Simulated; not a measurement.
# HoNi5, ωPBEh: a self-consistent calculation at fixed positions

Program: an electronic-structure code (development build), plane waves with its own PAW datasets. The cell is a known structure type with other elements put in, at an estimated volume. It was generated, and needn't be a real material.

## Input

Lengths are in Å, energies in eV and positions fractional. Keys for the starting density, mixing and convergence are left out.

```yaml
crystal:
  lattice:
    - [4.704157, 0.0, 0.0]
    - [-2.352078, 4.073923, 0.0]
    - [0.0, 0.0, 3.808849]
  atoms:
    - { symbol: Ho, position: [0.0, 0.0, 0.0] }
    - { symbol: Ni, position: [0.3333, 0.6667, 0.0] }
    - { symbol: Ni, position: [0.6666, 0.3333, 0.0] }
    - { symbol: Ni, position: [0.5, 0.0, 0.5] }
    - { symbol: Ni, position: [0.5, 0.5, 0.5] }
    - { symbol: Ni, position: [0.0, 0.5, 0.5] }
kpoints:
  mp_grid: { grid: [3, 3, 3], shift: [0, 0, 0] }
magnetization:
  spin_polarized: false
scf:
  occupations: { method: fermi_dirac, width: 0.0187 }
hamiltonian:
  pseudopotentials: { kind: paw }
  xc: wpbeh
basis:
  ecutwfc: 420
```

## Result

The hybrid ran on the mesh above. Its free energy and density were then corrected to a 5×5×5 mesh, by adding the change that a PBE run showed between the two meshes.

- Free energy: -40498.5370 eV per cell, -6749.7562 eV per atom (its zero depends on the PAW datasets)
- Valence electrons: 111
- Spin: not polarised

Electrons near each atom are the smooth valence density's integral over a sphere (radii in Å: Ho 1.40, Ni 1.38). The spheres may overlap, only waves up to 11 Å⁻¹ are summed, and the values aren't ionic charges.

| Atom | Electrons |
|---|---|
| Ho 1 | 18.98 |
| Ni 2 | 18.23 |
| Ni 3 | 18.23 |
| Ni 4 | 18.17 |
| Ni 5 | 18.16 |
| Ni 6 | 18.17 |

Long-wave Fourier components of the smooth valence density, as its integral over the cell times exp(-iG·r), in electrons:

| h k l | d, Å | Re | Im |
|---|---|---|---|
| 0 1 0 | 4.074 | -14.8 | 0.00 |
| 1 0 0 | 4.074 | -14.8 | 0.00 |
| 1 -1 0 | 4.074 | -14.8 | 0.00 |
| 0 0 1 | 3.809 | 0.52 | 0.00 |
| 0 1 1 | 2.782 | 12.7 | 0.00 |
| 0 1 -1 | 2.782 | 12.7 | 0.00 |
| 1 0 1 | 2.782 | 12.7 | 0.00 |
| 1 0 -1 | 2.782 | 12.7 | 0.00 |
| 1 -1 1 | 2.782 | 12.7 | 0.00 |
| 1 -1 -1 | 2.782 | 12.7 | 0.00 |
| 1 1 0 | 2.352 | 22.8 | 0.01 |
| 1 -2 0 | 2.352 | 22.8 | 0.01 |
| 2 -1 0 | 2.352 | 22.8 | 0.01 |
| 0 2 0 | 2.037 | 30.7 | 0.00 |

This state isn't known to be the ground state.
